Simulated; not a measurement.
# Tm2In6, PBE: a self-consistent calculation at fixed positions

Program: an electronic-structure code (development build), plane waves with its own PAW datasets. The cell matches entry 1538914 of the Crystallography Open Database, at 0.986 times its volume per atom.

## Input

Lengths are in Å, energies in eV and positions fractional. Keys for the starting density, mixing and convergence are left out.

```yaml
crystal:
  lattice:
    - [4.43406126, 0.0, 0.0]
    - [0.0, 4.43406126, 0.0]
    - [0.0, 0.0, 8.86812251]
  atoms:
    - { symbol: Tm, position: [0.0, 0.0, 0.0], spin: 2.0 }
    - { symbol: Tm, position: [0.0, 0.0, 0.5], spin: -2.0 }
    - { symbol: In, position: [0.0, 0.5, 0.25], spin: 0.0 }
    - { symbol: In, position: [0.0, 0.5, 0.75], spin: 0.0 }
    - { symbol: In, position: [0.5, 0.0, 0.25], spin: 0.0 }
    - { symbol: In, position: [0.5, 0.0, 0.75], spin: 0.0 }
    - { symbol: In, position: [0.5, 0.5, 0.0], spin: 0.0 }
    - { symbol: In, position: [0.5, 0.5, 0.5], spin: 0.0 }
kpoints:
  mp_grid: { grid: [4, 4, 2], shift: [0.5, 0.5, 0.0] }
magnetization:
  spin_polarized: true
scf:
  occupations: { method: methfessel_paxton, width: 0.144 }
hamiltonian:
  pseudopotentials: { kind: paw }
  xc: pbe
basis:
  ecutwfc: 420
```

## Result

- Free energy: -59412.3351 eV per cell, -7426.5419 eV per atom (its zero depends on the PAW datasets)
- Energy extrapolated to zero smearing: -59412.3400 eV per cell
- Valence electrons: 124
- k-points at the start of the run: 16 (the crystal's symmetry wasn't imposed)
- Spin: collinear
- Total spin moment of the cell: about 0.0 μB

Electrons near each atom are the smooth valence density's integral over a sphere (radii in Å: Tm 1.40, In 1.40). The spheres may overlap, only waves up to 11 Å⁻¹ are summed, and the values aren't ionic charges. The spin moments are the program's own, from other spheres that don't overlap.

| Atom | Electrons | Spin moment, μB |
|---|---|---|
| Tm 1 | 20.98 | 1.30 |
| Tm 2 | 20.98 | -1.30 |
| In 3 | 11.64 | 0.00 |
| In 4 | 11.64 | 0.00 |
| In 5 | 11.64 | 0.00 |
| In 6 | 11.64 | 0.00 |
| In 7 | 11.64 | -0.01 |
| In 8 | 11.64 | 0.01 |

Long-wave Fourier components of the smooth valence density, as its integral over the cell times exp(-iG·r), in electrons:

| h k l | d, Å | Re | Im |
|---|---|---|---|
| 0 1 0 | 4.434 | 18.0 | 0.00 |
| 1 0 0 | 4.434 | 18.0 | 0.00 |
| 0 0 2 | 4.434 | 18.0 | 0.00 |
| 1 1 0 | 3.135 | 16.4 | 0.00 |
| 1 -1 0 | 3.135 | 16.5 | 0.00 |
| 0 1 2 | 3.135 | 16.5 | 0.00 |
| 0 1 -2 | 3.135 | 16.5 | 0.00 |
| 1 0 2 | 3.135 | 16.5 | 0.00 |
| 1 0 -2 | 3.135 | 16.5 | 0.00 |
| 1 1 2 | 2.560 | 67.0 | 0.00 |
| 1 1 -2 | 2.560 | 67.0 | 0.00 |
| 1 -1 2 | 2.560 | 67.1 | 0.00 |
| 1 -1 -2 | 2.560 | 67.1 | 0.00 |
| 0 2 0 | 2.217 | 58.0 | 0.00 |

This state isn't known to be the ground state. An open f shell has many self-consistent states, and a run often ends in a higher one.
